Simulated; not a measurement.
# Ba7O8, r2SCAN: a self-consistent calculation at fixed positions

Program: an electronic-structure code (development build), plane waves with its own PAW datasets. The cell is a crystal's, with a point defect. It was generated, and needn't be a real material.

## Input

Lengths are in Å, energies in eV and positions fractional. Keys for the starting density, mixing and convergence are left out.

```yaml
crystal:
  lattice:
    - [0.0, 5.50831956, 5.50831956]
    - [5.50831956, 0.0, 5.50831956]
    - [5.50831956, 5.50831956, 0.0]
  atoms:
    - { symbol: Ba, position: [0.0, 0.0, 0.5] }
    - { symbol: Ba, position: [0.0, 0.5, 0.0] }
    - { symbol: Ba, position: [0.0, 0.5, 0.5] }
    - { symbol: Ba, position: [0.5, 0.0, 0.0] }
    - { symbol: Ba, position: [0.5, 0.0, 0.5] }
    - { symbol: Ba, position: [0.5, 0.5, 0.0] }
    - { symbol: Ba, position: [0.5, 0.5, 0.5] }
    - { symbol: O, position: [0.25, 0.25, 0.25] }
    - { symbol: O, position: [0.25, 0.25, 0.75], spin: 0.1667 }
    - { symbol: O, position: [0.25, 0.75, 0.25], spin: 0.1667 }
    - { symbol: O, position: [0.25, 0.75, 0.75], spin: 0.1667 }
    - { symbol: O, position: [0.75, 0.25, 0.25], spin: 0.1667 }
    - { symbol: O, position: [0.75, 0.25, 0.75], spin: 0.1667 }
    - { symbol: O, position: [0.75, 0.75, 0.25], spin: 0.1667 }
    - { symbol: O, position: [0.75, 0.75, 0.75] }
kpoints:
  mp_grid: { grid: [3, 3, 3], shift: [0.0, 0.0, 0.0] }
magnetization:
  spin_polarized: true
scf:
  occupations: { method: fermi_dirac }
hamiltonian:
  pseudopotentials: { kind: paw }
  xc: r2scan
basis:
  ecutwfc: 500
total_charge: -1
```

## Result

- Free energy: -46308.2967 eV per cell, -3087.2198 eV per atom (its zero depends on the PAW datasets)
- Energy extrapolated to zero smearing: -46308.1680 eV per cell
- Valence electrons: 119
- k-points at the start of the run: 4
- Spin: collinear
- Total spin moment of the cell: about 0.8 μB

Electrons near each atom are the smooth valence density's integral over a sphere (radii in Å: Ba 1.40, O 0.95). The spheres may overlap, only waves up to 11 Å⁻¹ are summed, and the values aren't ionic charges. The spin moments are the program's own, from other spheres that don't overlap.

| Atom | Electrons | Spin moment, μB |
|---|---|---|
| Ba 1 | 7.43 | 0.00 |
| Ba 2 | 7.43 | 0.00 |
| Ba 3 | 7.43 | 0.00 |
| Ba 4 | 7.43 | 0.00 |
| Ba 5 | 7.43 | 0.00 |
| Ba 6 | 7.43 | 0.00 |
| Ba 7 | 7.45 | 0.01 |
| O 8 | 5.64 | 0.00 |
| O 9 | 5.58 | 0.14 |
| O 10 | 5.58 | 0.14 |
| O 11 | 5.58 | 0.14 |
| O 12 | 5.58 | 0.14 |
| O 13 | 5.58 | 0.14 |
| O 14 | 5.58 | 0.14 |
| O 15 | 5.64 | 0.00 |

Long-wave Fourier components of the smooth valence density, as its integral over the cell times exp(-iG·r), in electrons:

| h k l | d, Å | Re | Im |
|---|---|---|---|
| 0 0 1 | 6.361 | -7.41 | 0.00 |
| 0 1 0 | 6.361 | -7.41 | 0.00 |
| 1 0 0 | 6.361 | -7.41 | 0.00 |
| 1 1 1 | 6.361 | -7.41 | 0.00 |
| 0 1 1 | 5.508 | -6.77 | 0.00 |
| 1 0 1 | 5.508 | -6.77 | 0.00 |
| 1 1 0 | 5.508 | -6.77 | 0.00 |
| 0 1 -1 | 3.895 | -4.96 | 0.00 |
| 1 0 -1 | 3.895 | -4.96 | 0.00 |
| 1 1 2 | 3.895 | -4.96 | 0.00 |
| 1 2 1 | 3.895 | -4.96 | 0.00 |
| 1 -1 0 | 3.895 | -4.96 | 0.00 |
| 2 1 1 | 3.895 | -4.96 | 0.00 |
| 0 1 2 | 3.322 | -4.03 | 0.00 |

This state isn't known to be the ground state.
